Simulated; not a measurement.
# Gd5Ge10, PBE: a self-consistent calculation at fixed positions

Program: an electronic-structure code (development build), plane waves with its own PAW datasets. The cell is a crystal's, with a point defect. It was generated, and needn't be a real material.

## Input

Lengths are in Å, energies in eV and positions fractional. Keys for the starting density, mixing and convergence are left out.

```yaml
crystal:
  lattice:
    - [-5.807105, -0.013443, 0.069508]
    - [2.820729, 0.05409, 6.879913]
    - [2.923719, 8.615614, 0.024881]
  atoms:
    - { symbol: Gd, position: [0.992104, 0.944252, 0.00273] }
    - { symbol: Gd, position: [0.23433, 0.496592, 0.493987] }
    - { symbol: Gd, position: [0.553086, 0.498533, 0.148855] }
    - { symbol: Gd, position: [0.339302, 0.037403, 0.653011] }
    - { symbol: Gd, position: [0.66553, 0.011189, 0.322388] }
    - { symbol: Ge, position: [0.468085, 0.914834, 0.989491] }
    - { symbol: Ge, position: [0.706247, 0.424744, 0.508596] }
    - { symbol: Ge, position: [0.899293, 0.299771, 0.141407] }
    - { symbol: Ge, position: [0.379805, 0.2799, 0.869796] }
    - { symbol: Ge, position: [0.8168, 0.828101, 0.644073] }
    - { symbol: Ge, position: [0.039593, 0.799157, 0.361222] }
    - { symbol: Ge, position: [0.198171, 0.676449, 0.160106] }
    - { symbol: Ge, position: [0.500365, 0.667119, 0.834069] }
    - { symbol: Ge, position: [0.921345, 0.174649, 0.664629] }
    - { symbol: Ge, position: [0.266132, 0.135538, 0.333541] }
kpoints:
  mp_grid: { grid: [4, 3, 2], shift: [0.0, 0.0, 0.0] }
magnetization:
  spin_polarized: false
scf:
  occupations: { method: fermi_dirac }
  lower_state_search: "off"
hamiltonian:
  pseudopotentials: { kind: paw }
  xc: pbe
basis:
  ecutwfc: 420
```

## Result

- Free energy: -89582.1375 eV per cell, -5972.1425 eV per atom (its zero depends on the PAW datasets)
- Energy extrapolated to zero smearing: -89580.1043 eV per cell
- Valence electrons: 230
- k-points at the start of the run: 14
- Spin: not polarised

Electrons near each atom are the smooth valence density's integral over a sphere (radii in Å: Gd 1.40, Ge 1.40). The spheres may overlap, only waves up to 11 Å⁻¹ are summed, and the values aren't ionic charges.

| Atom | Electrons |
|---|---|
| Gd 1 | 15.96 |
| Gd 2 | 15.88 |
| Gd 3 | 15.89 |
| Gd 4 | 15.97 |
| Gd 5 | 15.94 |
| Ge 6 | 13.02 |
| Ge 7 | 12.83 |
| Ge 8 | 12.84 |
| Ge 9 | 12.92 |
| Ge 10 | 12.88 |
| Ge 11 | 13.06 |
| Ge 12 | 13.08 |
| Ge 13 | 12.93 |
| Ge 14 | 13.05 |
| Ge 15 | 13.10 |

Long-wave Fourier components of the smooth valence density, as its integral over the cell times exp(-iG·r), in electrons:

| h k l | d, Å | Re | Im |
|---|---|---|---|
| 0 0 1 | 8.608 | -5.86 | -14.1 |
| 0 1 0 | 6.913 | 19.9 | 1.13 |
| 0 1 1 | 5.427 | 7.18 | 22.2 |
| 0 1 -1 | 5.354 | 0.32 | 0.28 |
| 1 0 0 | 5.153 | -9.15 | -10.3 |
| 1 0 -1 | 5.151 | -15.0 | 8.96 |
| 1 -1 -1 | 5.086 | 11.5 | -15.1 |
| 1 -1 0 | 5.058 | 14.5 | -0.34 |
| 0 0 2 | 4.304 | 3.19 | -14.1 |
| 1 0 1 | 3.934 | -15.4 | -15.6 |
| 1 0 -2 | 3.931 | -12.8 | 18.2 |
| 1 -1 -2 | 3.916 | -9.77 | -19.0 |
| 1 -1 1 | 3.878 | -2.08 | 29.2 |
| 0 1 2 | 3.677 | -15.5 | 16.8 |

This state isn't known to be the ground state.
